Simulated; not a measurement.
# Rh3BTb, a composed functional: a self-consistent calculation at fixed positions

Program: an electronic-structure code (development build), plane waves with its own PAW datasets. The cell is strained, with displaced atoms. It was generated, and needn't be a real material.

## Input

Lengths are in Å, energies in eV and positions fractional. Keys for the starting density, mixing and convergence are left out.

```yaml
crystal:
  lattice:
    - [4.179803, 0.030235, -0.01626]
    - [0.030235, 4.190402, -0.047194]
    - [-0.01626, -0.047194, 4.262053]
  atoms:
    - { symbol: Rh, position: [0.99225, 0.496059, 0.52598] }
    - { symbol: Rh, position: [0.50998, 0.980171, 0.484277] }
    - { symbol: Rh, position: [0.49831, 0.526126, 0.009746] }
    - { symbol: B, position: [0.476258, 0.486972, 0.507664] }
    - { symbol: Tb, position: [0.056723, 0.01499, 0.991354] }
kpoints:
  mp_grid: { grid: [3, 3, 3], shift: [0, 0, 0] }
magnetization:
  spin_polarized: false
scf:
  occupations: { method: fermi_dirac }
hamiltonian:
  pseudopotentials: { kind: paw }
  xc: { preset: r2scan0, exx: 0.18 }
basis:
  ecutwfc: 500
```

## Result

The hybrid ran on the mesh above. Its free energy and density were then corrected to a 4×4×4 mesh, by adding the change that an r2SCAN run showed between the two meshes.

- Free energy: -29351.3883 eV per cell, -5870.2777 eV per atom (its zero depends on the PAW datasets)
- Valence electrons: 73
- k-points at the start of the run: 14
- Spin: not polarised

Electrons near each atom are the smooth valence density's integral over a sphere (radii in Å: Rh 1.40, B 1.15, Tb 1.40). The spheres may overlap, only waves up to 11 Å⁻¹ are summed, and the values aren't ionic charges.

| Atom | Electrons |
|---|---|
| Rh 1 | 16.52 |
| Rh 2 | 16.53 |
| Rh 3 | 16.50 |
| B 4 | 3.33 |
| Tb 5 | 16.81 |

Long-wave Fourier components of the smooth valence density, as its integral over the cell times exp(-iG·r), in electrons:

| h k l | d, Å | Re | Im |
|---|---|---|---|
| 0 0 1 | 4.261 | -0.88 | 0.92 |
| 0 1 0 | 4.189 | -1.04 | 2.01 |
| 1 0 0 | 4.179 | -1.92 | -3.94 |
| 0 1 -1 | 3.021 | 1.77 | 1.31 |
| 1 0 -1 | 2.995 | 1.18 | -9.08 |
| 1 1 0 | 2.980 | 0.78 | -7.76 |
| 1 0 1 | 2.973 | 1.56 | -1.11 |
| 0 1 1 | 2.955 | 2.43 | -1.85 |
| 1 -1 0 | 2.938 | 1.62 | 0.71 |
| 1 1 -1 | 2.467 | 33.8 | -3.97 |
| 1 -1 1 | 2.430 | 34.3 | -2.98 |
| 1 1 1 | 2.418 | 33.4 | -5.03 |
| 1 -1 -1 | 2.407 | 33.1 | -1.85 |
| 0 0 2 | 2.131 | 30.1 | -0.98 |

This state isn't known to be the ground state.
